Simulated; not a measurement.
# VZn3, PBE0: a self-consistent calculation at fixed positions

Program: an electronic-structure code (development build), plane waves with its own PAW datasets. The cell is strained, with displaced atoms. It was generated, and needn't be a real material.

## Input

Lengths are in Å, energies in eV and positions fractional. Keys for the starting density, mixing and convergence are left out.

```yaml
crystal:
  lattice:
    - [3.870229, -0.007866, 0.025783]
    - [-0.007866, 3.747369, -0.070054]
    - [0.025783, -0.070054, 3.886387]
  atoms:
    - { symbol: V, position: [0.990138, 0.998071, 0.999175], spin: 2.0 }
    - { symbol: Zn, position: [0.021434, 0.498382, 0.477999] }
    - { symbol: Zn, position: [0.527004, 0.008861, 0.500228] }
    - { symbol: Zn, position: [0.499037, 0.494992, 0.005972] }
kpoints:
  mp_grid: { grid: [5, 5, 5], shift: [0, 0, 0] }
magnetization:
  spin_polarized: true
scf:
  occupations: { method: fermi_dirac, width: 0.0773 }
hamiltonian:
  pseudopotentials: { kind: paw }
  xc: pbe0
basis:
  ecutwfc: 420
```

## Result

- Free energy: -12868.4167 eV per cell, -3217.1042 eV per atom (its zero depends on the PAW datasets)
- Energy extrapolated to zero smearing: -12868.4155 eV per cell
- Valence electrons: 49
- k-points at the start of the run: 63
- Spin: collinear
- Total spin moment of the cell: about 1.2 μB

Electrons near each atom are the smooth valence density's integral over a sphere (radii in Å: V 1.40, Zn 1.40). The spheres may overlap, only waves up to 11 Å⁻¹ are summed, and the values aren't ionic charges. The spin moments are the program's own, from other spheres that don't overlap.

| Atom | Electrons | Spin moment, μB |
|---|---|---|
| V 1 | 12.11 | 1.42 |
| Zn 2 | 11.56 | -0.07 |
| Zn 3 | 11.57 | -0.07 |
| Zn 4 | 11.55 | -0.06 |

Long-wave Fourier components of the smooth valence density, as the integral over the cell of the density times exp(-iG·r), in electrons:

| h k l | d, Å | Re | Im |
|---|---|---|---|
| 0 0 1 | 3.884 | 0.32 | -1.62 |
| 1 0 0 | 3.870 | 0.27 | 0.89 |
| 0 1 0 | 3.745 | 0.17 | -0.81 |
| 1 0 1 | 2.760 | -0.46 | -0.63 |
| 0 1 -1 | 2.747 | -0.38 | -1.09 |
| 1 0 -1 | 2.724 | -0.18 | 0.92 |
| 1 -1 0 | 2.696 | -0.26 | 2.25 |
| 1 1 0 | 2.686 | -0.15 | 3.63 |
| 0 1 1 | 2.648 | -0.49 | 1.78 |
| 1 -1 1 | 2.253 | 27.4 | -0.94 |
| 1 1 -1 | 2.227 | 26.8 | -2.39 |
| 1 1 1 | 2.192 | 26.6 | -0.95 |
| 1 -1 -1 | 2.179 | 26.4 | -2.32 |
| 0 0 2 | 1.942 | 23.9 | 1.27 |

This state isn't known to be the ground state.
